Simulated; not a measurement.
# Fe2F4SrRh, PBE +U: a self-consistent calculation at fixed positions

Program: an electronic-structure code (development build), plane waves with its own PAW datasets. The cell is a stack of two films. It was generated, and needn't be a real material.

## Input

Lengths are in Å, energies in eV and positions fractional. Keys for the starting density, mixing and convergence are left out.

```yaml
crystal:
  lattice:
    - [4.153944, -0.056894, -0.029535]
    - [-0.047426, 3.416051, 0.055605]
    - [-0.060387, 0.136386, 8.524731]
  atoms:
    - { symbol: Fe, position: [0.530691, 0.663088, 0.532274], spin: 4.0 }
    - { symbol: Fe, position: [0.018343, 0.163624, 0.236785], spin: 4.0 }
    - { symbol: F, position: [0.821059, 0.675727, 0.115335] }
    - { symbol: F, position: [0.326646, 0.161397, 0.052934] }
    - { symbol: F, position: [0.220851, 0.662423, 0.354592] }
    - { symbol: F, position: [0.73193, 0.174127, 0.413044] }
    - { symbol: Sr, position: [0.860083, 0.760451, 0.895137] }
    - { symbol: Rh, position: [0.366948, 0.252037, 0.699183], spin: -1.0 }
kpoints:
  mp_grid: { grid: [4, 5, 2], shift: [0.5, 0.5, 0.0] }
magnetization:
  spin_polarized: true
scf:
  occupations: { method: fermi_dirac }
hamiltonian:
  pseudopotentials: { kind: paw }
  xc: pbe
  hubbard:
    projectors: all-electron-ortho-atomic
    sites:
      - { species: Fe, l: d, u_eff: 2.05 }
      - { species: Rh, l: d, u_eff: 3.78 }
basis:
  ecutwfc: 420
```

## Result

- Free energy: -22137.4046 eV per cell, -2767.1756 eV per atom (its zero depends on the PAW datasets)
- Energy extrapolated to zero smearing: -22137.3846 eV per cell
- Valence electrons: 87
- k-points at the start of the run: 20
- Spin: collinear
- Total spin moment of the cell: about -0.6 μB

Electrons near each atom are the smooth valence density's integral over a sphere (radii in Å: Fe 1.40, F 0.96, Sr 1.40, Rh 1.40). The spheres may overlap, only waves up to 11 Å⁻¹ are summed, and the values aren't ionic charges. The spin moments are the program's own, from other spheres that don't overlap.

| Atom | Electrons | Spin moment, μB |
|---|---|---|
| Fe 1 | 15.75 | -3.32 |
| Fe 2 | 15.36 | 3.31 |
| F 3 | 6.83 | 0.05 |
| F 4 | 6.68 | 0.04 |
| F 5 | 6.74 | 0.00 |
| F 6 | 6.74 | 0.01 |
| Sr 7 | 8.45 | 0.00 |
| Rh 8 | 16.51 | -0.61 |

Long-wave Fourier components of the smooth valence density, as its integral over the cell times exp(-iG·r), in electrons:

| h k l | d, Å | Re | Im |
|---|---|---|---|
| 0 0 1 | 8.521 | -10.1 | -7.01 |
| 0 0 2 | 4.260 | -3.23 | -7.86 |
| 1 0 0 | 4.152 | -4.66 | -3.91 |
| 1 0 -1 | 3.753 | 13.4 | 23.6 |
| 1 0 1 | 3.713 | 22.2 | -20.3 |
| 0 1 0 | 3.414 | 0.22 | -6.56 |
| 0 1 1 | 3.204 | 5.99 | -7.88 |
| 0 1 -1 | 3.135 | 8.42 | 3.07 |
| 1 0 -2 | 2.994 | -11.5 | 1.60 |
| 1 0 2 | 2.954 | -21.9 | 20.3 |
| 0 0 3 | 2.840 | 0.30 | -1.34 |
| 0 1 2 | 2.707 | -12.6 | 21.8 |
| 1 -1 0 | 2.673 | 20.3 | 2.56 |
| 0 1 -2 | 2.623 | -0.72 | 17.8 |

This state isn't known to be the ground state.
